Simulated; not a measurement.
# As2Mn2YbNd3Hg6, r2SCAN: a self-consistent calculation at fixed positions

Program: an electronic-structure code (development build), plane waves with its own PAW datasets. The cell is a stack of two films. It was generated, and needn't be a real material.

## Input

Lengths are in Å, energies in eV and positions fractional. Keys for the starting density, mixing and convergence are left out.

```yaml
crystal:
  lattice:
    - [8.317311, 0.077434, 0.306579]
    - [0.584017, 3.947974, 0.080423]
    - [0.422628, 0.178545, 11.470773]
  atoms:
    - { symbol: As, position: [0.52852, 0.157118, 0.240465] }
    - { symbol: As, position: [0.995663, 0.401656, 0.189903] }
    - { symbol: Mn, position: [0.010301, 0.8898, 0.056875] }
    - { symbol: Mn, position: [0.27058, 0.27876, 0.072261] }
    - { symbol: Yb, position: [0.655717, 0.566794, 0.067894] }
    - { symbol: Nd, position: [0.828774, 0.91605, 0.440744] }
    - { symbol: Nd, position: [0.330354, 0.906179, 0.638155] }
    - { symbol: Nd, position: [0.83451, 0.932354, 0.855608] }
    - { symbol: Hg, position: [0.490733, 0.45138, 0.44277] }
    - { symbol: Hg, position: [0.992225, 0.426016, 0.636762] }
    - { symbol: Hg, position: [0.506512, 0.419705, 0.845017] }
    - { symbol: Hg, position: [0.158994, 0.413412, 0.429609] }
    - { symbol: Hg, position: [0.66975, 0.400262, 0.631599] }
    - { symbol: Hg, position: [0.170743, 0.43156, 0.836805] }
kpoints:
  mp_grid: { grid: [3, 5, 2], shift: [0.0, 0.0, 0.0] }
magnetization:
  spin_polarized: false
scf:
  occupations: { method: fermi_dirac }
  lower_state_search: standard
hamiltonian:
  pseudopotentials: { kind: paw }
  xc: r2scan
basis:
  ecutwfc: 500
```

## Result

- Free energy: -136334.4654 eV per cell, -9738.1761 eV per atom (its zero depends on the PAW datasets)
- Valence electrons: 246
- Spin: not polarised

Electrons near each atom are the smooth valence density's integral over a sphere (radii in Å: As 1.40, Mn 1.40, Yb 1.40, Nd 1.40, Hg 1.40). The spheres may overlap, only waves up to 11 Å⁻¹ are summed, and the values aren't ionic charges.

| Atom | Electrons |
|---|---|
| As 1 | 13.96 |
| As 2 | 14.03 |
| Mn 3 | 14.22 |
| Mn 4 | 13.91 |
| Yb 5 | 22.00 |
| Nd 6 | 11.47 |
| Nd 7 | 11.49 |
| Nd 8 | 11.56 |
| Hg 9 | 18.75 |
| Hg 10 | 18.78 |
| Hg 11 | 18.71 |
| Hg 12 | 18.65 |
| Hg 13 | 18.81 |
| Hg 14 | 18.67 |

Long-wave Fourier components of the smooth valence density, as its integral over the cell times exp(-iG·r), in electrons:

| h k l | d, Å | Re | Im |
|---|---|---|---|
| 0 0 1 | 11.444 | 1.26 | 12.6 |
| 1 0 0 | 8.202 | -2.52 | 2.13 |
| 1 0 1 | 6.893 | 4.47 | 4.50 |
| 1 0 -1 | 6.461 | 1.86 | 0.49 |
| 0 0 2 | 5.722 | 18.6 | -16.8 |
| 1 0 2 | 4.851 | 20.0 | -12.0 |
| 1 0 -2 | 4.549 | -16.9 | 15.0 |
| 2 0 0 | 4.101 | 25.2 | -34.8 |
| 2 0 1 | 3.947 | -8.45 | -25.0 |
| 0 1 0 | 3.941 | -70.4 | -41.7 |
| 0 0 3 | 3.814 | -18.9 | -29.0 |
| 1 1 0 | 3.787 | -8.28 | 17.9 |
| 2 0 -1 | 3.780 | -0.61 | 4.49 |
| 0 1 1 | 3.761 | 6.59 | -5.09 |

This state isn't known to be the ground state.
